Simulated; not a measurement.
# RbO2, a composed functional: a self-consistent calculation at fixed positions

Program: an electronic-structure code (development build), plane waves with its own PAW datasets. The cell matches entry 1538157 of the Crystallography Open Database, at 1.020 times its volume per atom.

## Input

Lengths are in Å, energies in eV and positions fractional. Keys for the starting density, mixing and convergence are left out.

```yaml
crystal:
  lattice:
    - [-2.1399036, 2.1399036, 3.54503315]
    - [2.1399036, -2.1399036, 3.54503315]
    - [2.1399036, 2.1399036, -3.54503315]
  atoms:
    - { symbol: Rb, position: [0.0, 0.0, 0.0] }
    - { symbol: O, position: [0.405, 0.405, 0.0] }
    - { symbol: O, position: [0.595, 0.595, 0.0] }
kpoints:
  mp_grid: { grid: [5, 5, 6], shift: [0.0, 0.0, 0.0] }
magnetization:
  spin_polarized: false
scf:
  occupations: { method: fermi_dirac }
  lower_state_search: "off"
hamiltonian:
  pseudopotentials: { kind: paw }
  xc: { exchange: { rpw86: 0.85, pbe: 0.15 }, correlation: pbesol }
basis:
  ecutwfc: 420
```

## Result

- Free energy: -4450.2437 eV per cell, -1483.4146 eV per atom (its zero depends on the PAW datasets)
- Energy extrapolated to zero smearing: -4450.1590 eV per cell
- Valence electrons: 21
- k-points at the start of the run: 48
- Spin: not polarised

Electrons near each atom are the smooth valence density's integral over a sphere (radii in Å: Rb 1.40, O 0.95). The spheres may overlap, only waves up to 11 Å⁻¹ are summed, and the values aren't ionic charges.

| Atom | Electrons |
|---|---|
| Rb 1 | 7.44 |
| O 2 | 5.70 |
| O 3 | 5.70 |

Long-wave Fourier components of the smooth valence density, as its integral over the cell times exp(-iG·r), in electrons:

| h k l | d, Å | Re | Im |
|---|---|---|---|
| 0 1 0 | 3.664 | -2.81 | 0.00 |
| 0 1 -1 | 3.664 | -2.81 | 0.00 |
| 1 0 0 | 3.664 | -2.81 | 0.00 |
| 1 0 -1 | 3.664 | -2.81 | 0.00 |
| 1 1 -1 | 3.545 | 8.33 | 0.00 |
| 0 0 1 | 3.026 | 12.9 | 0.00 |
| 1 -1 0 | 3.026 | 12.9 | 0.00 |
| 0 2 -1 | 2.302 | 5.09 | 0.00 |
| 1 1 0 | 2.302 | 5.09 | 0.00 |
| 1 1 -2 | 2.302 | 5.09 | 0.00 |
| 2 0 -1 | 2.302 | 5.09 | 0.00 |
| 1 -1 1 | 2.140 | 8.43 | 0.00 |
| 1 -1 -1 | 2.140 | 8.43 | 0.00 |
| 1 2 -2 | 2.069 | 3.69 | 0.00 |

This state isn't known to be the ground state.
